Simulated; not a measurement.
# Ge8Li8, BLYP: a self-consistent calculation at fixed positions

Program: an electronic-structure code (development build), plane waves with its own PAW datasets. The cell is a slab in vacuum. It was generated, and needn't be a real material.

## Input

Lengths are in Å, energies in eV and positions fractional. Keys for the starting density, mixing and convergence are left out.

```yaml
crystal:
  lattice:
    - [5.782814, 0.0, 0.0]
    - [-3.019568, 6.842078, 0.0]
    - [0.0, 0.0, 23.2107505]
  atoms:
    - { symbol: Ge, position: [0.727545, 0.045098, 0.57971728] }
    - { symbol: Ge, position: [0.516777, 0.16726, 0.36620962] }
    - { symbol: Ge, position: [0.447355, 0.437922, 0.63379039] }
    - { symbol: Ge, position: [0.611425, 0.344478, 0.54997578] }
    - { symbol: Ge, position: [0.864417, 0.966249, 0.48417206] }
    - { symbol: Ge, position: [0.562303, 0.830391, 0.40771631] }
    - { symbol: Ge, position: [0.198709, 0.55087, 0.43073168] }
    - { symbol: Ge, position: [0.012303, 0.669793, 0.51505542] }
    - { symbol: Li, position: [0.179475, 0.939416, 0.592152] }
    - { symbol: Li, position: [0.085859, 0.197891, 0.3985777] }
    - { symbol: Li, position: [0.987491, 0.536435, 0.63125503] }
    - { symbol: Li, position: [0.063757, 0.252643, 0.51300124] }
    - { symbol: Li, position: [0.400466, 0.032988, 0.48079207] }
    - { symbol: Li, position: [0.046148, 0.828428, 0.38131727] }
    - { symbol: Li, position: [0.597746, 0.460323, 0.43863572] }
    - { symbol: Li, position: [0.454301, 0.680213, 0.55314314] }
kpoints:
  mp_grid: { grid: [4, 3, 1], shift: [0.5, 0.5, 0.0] }
magnetization:
  spin_polarized: false
scf:
  occupations: { method: fermi_dirac }
  lower_state_search: "off"
hamiltonian:
  pseudopotentials: { kind: paw }
  xc: blyp
efield:
  axis: 3
  dipole_correction: true
  amplitude: 0.288
basis:
  ecutwfc: 420
```

## Result

- Free energy: -36081.8510 eV per cell, -2255.1157 eV per atom (its zero depends on the PAW datasets)
- Energy extrapolated to zero smearing: -36081.7231 eV per cell
- Valence electrons: 136
- k-points at the start of the run: 6
- Spin: not polarised

Electrons near each atom are the smooth valence density's integral over a sphere (radii in Å: Ge 1.40, Li 1.40). The spheres may overlap, only waves up to 11 Å⁻¹ are summed, and the values aren't ionic charges.

| Atom | Electrons |
|---|---|
| Ge 1 | 12.85 |
| Ge 2 | 12.62 |
| Ge 3 | 12.73 |
| Ge 4 | 12.98 |
| Ge 5 | 13.13 |
| Ge 6 | 13.00 |
| Ge 7 | 13.00 |
| Ge 8 | 12.90 |
| Li 9 | 2.52 |
| Li 10 | 2.71 |
| Li 11 | 2.41 |
| Li 12 | 3.08 |
| Li 13 | 2.70 |
| Li 14 | 2.48 |
| Li 15 | 2.64 |
| Li 16 | 2.73 |

Long-wave Fourier components of the smooth valence density, as its integral over the cell times exp(-iG·r), in electrons:

| h k l | d, Å | Re | Im |
|---|---|---|---|
| 0 0 1 | 23.211 | -116 | -2.94 |
| 0 0 2 | 11.605 | 68.0 | 4.19 |
| 0 0 3 | 7.737 | -16.3 | -2.87 |
| 0 1 0 | 6.842 | 0.90 | -1.30 |
| 0 1 1 | 6.563 | 3.89 | -13.8 |
| 0 1 -1 | 6.563 | -7.41 | 9.24 |
| 0 1 2 | 5.894 | -8.01 | 23.4 |
| 0 1 -2 | 5.894 | 14.8 | -3.56 |
| 0 0 4 | 5.803 | -16.5 | -0.85 |
| 1 -1 0 | 5.362 | -5.47 | 4.75 |
| 1 0 0 | 5.290 | -18.5 | 13.1 |
| 1 -1 1 | 5.224 | 8.69 | 5.29 |
| 1 -1 -1 | 5.224 | 2.29 | -16.2 |
| 1 0 1 | 5.158 | 4.78 | -11.5 |

This state isn't known to be the ground state.
